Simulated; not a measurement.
# In3Ce3Pd3, revPBE: a self-consistent calculation at fixed positions

Program: an electronic-structure code (development build), plane waves with its own PAW datasets. The cell matches entry 2203669 of the Crystallography Open Database, at 0.979 times its volume per atom.

## Input

Lengths are in Å, energies in eV and positions fractional. Keys for the starting density, mixing and convergence are left out.

```yaml
crystal:
  lattice:
    - [3.824992, 6.625078, 0.0]
    - [-3.824992, 6.625078, 0.0]
    - [0.0, 0.0, 3.991029]
  atoms:
    - { symbol: In, position: [0.2487, 0.7513, 0.5] }
    - { symbol: In, position: [0.7513, 0.0, 0.5] }
    - { symbol: In, position: [0.0, 0.2487, 0.5] }
    - { symbol: Ce, position: [0.5868, 0.4132, 0.0] }
    - { symbol: Ce, position: [0.4132, 0.0, 0.0] }
    - { symbol: Ce, position: [0.0, 0.5868, 0.0] }
    - { symbol: Pd, position: [0.3333, 0.3334, 0.5] }
    - { symbol: Pd, position: [0.6667, 0.6666, 0.5] }
    - { symbol: Pd, position: [0.0, 0.0, 0.0] }
kpoints:
  mp_grid: { grid: [3, 3, 5], shift: [0.0, 0.0, 0.0] }
magnetization:
  spin_polarized: false
scf:
  occupations: { method: gaussian, width: 0.0141 }
  lower_state_search: "off"
hamiltonian:
  pseudopotentials: { kind: paw }
  xc: revpbe
basis:
  ecutwfc: 420
```

## Result

- Free energy: -57500.3955 eV per cell, -6388.9328 eV per atom (its zero depends on the PAW datasets)
- Energy extrapolated to zero smearing: -57500.3939 eV per cell
- Valence electrons: 129
- k-points at the start of the run: 12
- Spin: not polarised

Electrons near each atom are the smooth valence density's integral over a sphere (radii in Å: In 1.40, Ce 1.40, Pd 1.40). The spheres may overlap, only waves up to 11 Å⁻¹ are summed, and the values aren't ionic charges.

| Atom | Electrons |
|---|---|
| In 1 | 11.60 |
| In 2 | 11.60 |
| In 3 | 11.60 |
| Ce 4 | 9.34 |
| Ce 5 | 9.34 |
| Ce 6 | 9.34 |
| Pd 7 | 17.35 |
| Pd 8 | 17.35 |
| Pd 9 | 17.43 |

Long-wave Fourier components of the smooth valence density, as its integral over the cell times exp(-iG·r), in electrons:

| h k l | d, Å | Re | Im |
|---|---|---|---|
| 0 1 0 | 6.625 | 4.77 | 0.00 |
| 1 0 0 | 6.625 | 4.79 | 0.00 |
| 1 1 0 | 6.625 | 4.79 | 0.00 |
| 0 0 1 | 3.991 | -21.8 | 0.00 |
| 1 2 0 | 3.825 | 24.0 | 5.74 |
| 1 -1 0 | 3.825 | 24.0 | 5.74 |
| 2 1 0 | 3.825 | 24.0 | -5.74 |
| 0 1 1 | 3.419 | 13.2 | 0.00 |
| 0 1 -1 | 3.419 | 13.2 | 0.00 |
| 1 0 1 | 3.419 | 13.2 | 0.00 |
| 1 0 -1 | 3.419 | 13.2 | 0.00 |
| 1 1 1 | 3.419 | 13.2 | 0.00 |
| 1 1 -1 | 3.419 | 13.2 | 0.00 |
| 0 2 0 | 3.312 | 2.01 | 0.00 |

This state isn't known to be the ground state.
